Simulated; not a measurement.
# PbO6Li8, r2SCAN: a self-consistent calculation at fixed positions

Program: an electronic-structure code (development build), plane waves with its own PAW datasets. The cell matches entry 1525399 of the Crystallography Open Database, at 1.041 times its volume per atom.

## Input

Lengths are in Å, energies in eV and positions fractional. Keys for the starting density, mixing and convergence are left out.

```yaml
crystal:
  lattice:
    - [5.617593, 0.0, 0.0]
    - [-2.808797, 4.864979, 0.0]
    - [0.0, -3.243316, 5.280112]
  atoms:
    - { symbol: Pb, position: [0.0, 0.0, 0.0] }
    - { symbol: O, position: [0.3975, 0.154, 0.2505] }
    - { symbol: O, position: [0.0965, 0.494, 0.2505] }
    - { symbol: O, position: [0.7565, 0.853, 0.2505] }
    - { symbol: O, position: [0.6025, 0.846, 0.7495] }
    - { symbol: O, position: [0.9035, 0.506, 0.7495] }
    - { symbol: O, position: [0.2435, 0.147, 0.7495] }
    - { symbol: Li, position: [0.3506, 0.7012, 0.0518] }
    - { symbol: Li, position: [0.6494, 0.2988, 0.9482] }
    - { symbol: Li, position: [0.4929, 0.5958, 0.3597] }
    - { symbol: Li, position: [0.7639, 0.2568, 0.3597] }
    - { symbol: Li, position: [0.1029, 0.8668, 0.3597] }
    - { symbol: Li, position: [0.5071, 0.4042, 0.6403] }
    - { symbol: Li, position: [0.2361, 0.7432, 0.6403] }
    - { symbol: Li, position: [0.8971, 0.1332, 0.6403] }
kpoints:
  mp_grid: { grid: [4, 4, 4], shift: [0.0, 0.0, 0.0] }
magnetization:
  spin_polarized: false
scf:
  occupations: { method: fermi_dirac }
  lower_state_search: "off"
hamiltonian:
  pseudopotentials: { kind: paw }
  xc: r2scan
basis:
  ecutwfc: 500
```

## Result

- Free energy: -16985.3588 eV per cell, -1132.3573 eV per atom (its zero depends on the PAW datasets)
- Energy extrapolated to zero smearing: -16985.3588 eV per cell
- Valence electrons: 74
- k-points at the start of the run: 14
- Spin: not polarised

Electrons near each atom are the smooth valence density's integral over a sphere (radii in Å: Pb 1.40, O 0.95, Li 1.40). The spheres may overlap, only waves up to 11 Å⁻¹ are summed, and the values aren't ionic charges.

| Atom | Electrons |
|---|---|
| Pb 1 | 12.08 |
| O 2 | 5.69 |
| O 3 | 5.69 |
| O 4 | 5.69 |
| O 5 | 5.69 |
| O 6 | 5.69 |
| O 7 | 5.69 |
| Li 8 | 2.96 |
| Li 9 | 2.96 |
| Li 10 | 3.73 |
| Li 11 | 3.73 |
| Li 12 | 3.73 |
| Li 13 | 3.73 |
| Li 14 | 3.73 |
| Li 15 | 3.73 |

Long-wave Fourier components of the smooth valence density, as its integral over the cell times exp(-iG·r), in electrons:

| h k l | d, Å | Re | Im |
|---|---|---|---|
| 0 0 1 | 5.280 | 6.13 | 0.00 |
| 0 1 -1 | 4.651 | 7.71 | 0.00 |
| 1 0 0 | 4.651 | 7.71 | 0.00 |
| 1 -1 0 | 4.651 | 7.71 | 0.00 |
| 0 1 0 | 4.145 | 9.24 | 0.00 |
| 1 0 -1 | 4.145 | 9.24 | 0.00 |
| 1 -1 1 | 4.145 | 9.24 | 0.00 |
| 0 1 -2 | 3.071 | 4.13 | 0.00 |
| 1 -1 -1 | 3.071 | 4.13 | 0.00 |
| 1 0 1 | 3.071 | 4.13 | 0.00 |
| 1 -2 1 | 2.809 | -7.71 | 0.00 |
| 2 -1 0 | 2.809 | -7.71 | 0.00 |
| 1 1 -1 | 2.809 | -7.71 | 0.00 |
| 0 1 1 | 2.655 | 7.36 | 0.00 |

This state isn't known to be the ground state.
